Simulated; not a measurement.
# AsLaRh2Hg4, r2SCAN: a self-consistent calculation at fixed positions

Program: an electronic-structure code (development build), plane waves with its own PAW datasets. The cell is a stack of two films. It was generated, and needn't be a real material.

## Input

Lengths are in Å, energies in eV and positions fractional. Keys for the starting density, mixing and convergence are left out.

```yaml
crystal:
  lattice:
    - [4.314771, -0.182417, 0.142386]
    - [-0.182417, 4.596484, 0.017295]
    - [0.309723, 0.037621, 9.934732]
  atoms:
    - { symbol: As, position: [0.283672, 0.617322, 0.159056] }
    - { symbol: La, position: [0.74771, 0.06876, 0.161373] }
    - { symbol: Rh, position: [0.090103, 0.00674, 0.389517] }
    - { symbol: Rh, position: [0.131669, 0.075938, 0.727707] }
    - { symbol: Hg, position: [0.638965, 0.98298, 0.520854] }
    - { symbol: Hg, position: [0.591119, 0.975539, 0.873767] }
    - { symbol: Hg, position: [0.15265, 0.530334, 0.571947] }
    - { symbol: Hg, position: [0.105973, 0.541044, 0.885381] }
kpoints:
  mp_grid: { grid: [4, 4, 2], shift: [0.5, 0.5, 0.0] }
magnetization:
  spin_polarized: false
scf:
  occupations: { method: fermi_dirac }
  lower_state_search: "off"
hamiltonian:
  pseudopotentials: { kind: paw }
  xc: r2scan
basis:
  ecutwfc: 500
```

## Result

- Free energy: -79271.0771 eV per cell, -9908.8846 eV per atom (its zero depends on the PAW datasets)
- Energy extrapolated to zero smearing: -79271.0248 eV per cell
- Valence electrons: 140
- k-points at the start of the run: 16
- Spin: not polarised

Electrons near each atom are the smooth valence density's integral over a sphere (radii in Å: As 1.40, La 1.40, Rh 1.40, Hg 1.40). The spheres may overlap, only waves up to 11 Å⁻¹ are summed, and the values aren't ionic charges.

| Atom | Electrons |
|---|---|
| As 1 | 14.05 |
| La 2 | 8.23 |
| Rh 3 | 16.37 |
| Rh 4 | 16.26 |
| Hg 5 | 18.85 |
| Hg 6 | 18.72 |
| Hg 7 | 18.63 |
| Hg 8 | 18.62 |

Long-wave Fourier components of the smooth valence density, as its integral over the cell times exp(-iG·r), in electrons:

| h k l | d, Å | Re | Im |
|---|---|---|---|
| 0 0 1 | 9.919 | -10.1 | 22.2 |
| 0 0 2 | 4.959 | 8.52 | 7.69 |
| 0 1 0 | 4.585 | 23.5 | 10.0 |
| 1 0 0 | 4.298 | 16.0 | -24.7 |
| 0 1 1 | 4.180 | -11.2 | 7.03 |
| 0 1 -1 | 4.143 | -20.4 | 2.29 |
| 1 0 1 | 4.040 | -4.71 | 7.10 |
| 1 0 -1 | 3.853 | -13.4 | -3.27 |
| 0 1 2 | 3.386 | -2.80 | 26.0 |
| 1 0 2 | 3.357 | -13.7 | 16.5 |
| 0 1 -2 | 3.347 | -4.25 | -13.1 |
| 0 0 3 | 3.306 | -37.5 | 16.1 |
| 1 -1 0 | 3.272 | -25.8 | 38.3 |
| 1 0 -2 | 3.149 | 0.11 | 6.16 |

This state isn't known to be the ground state.
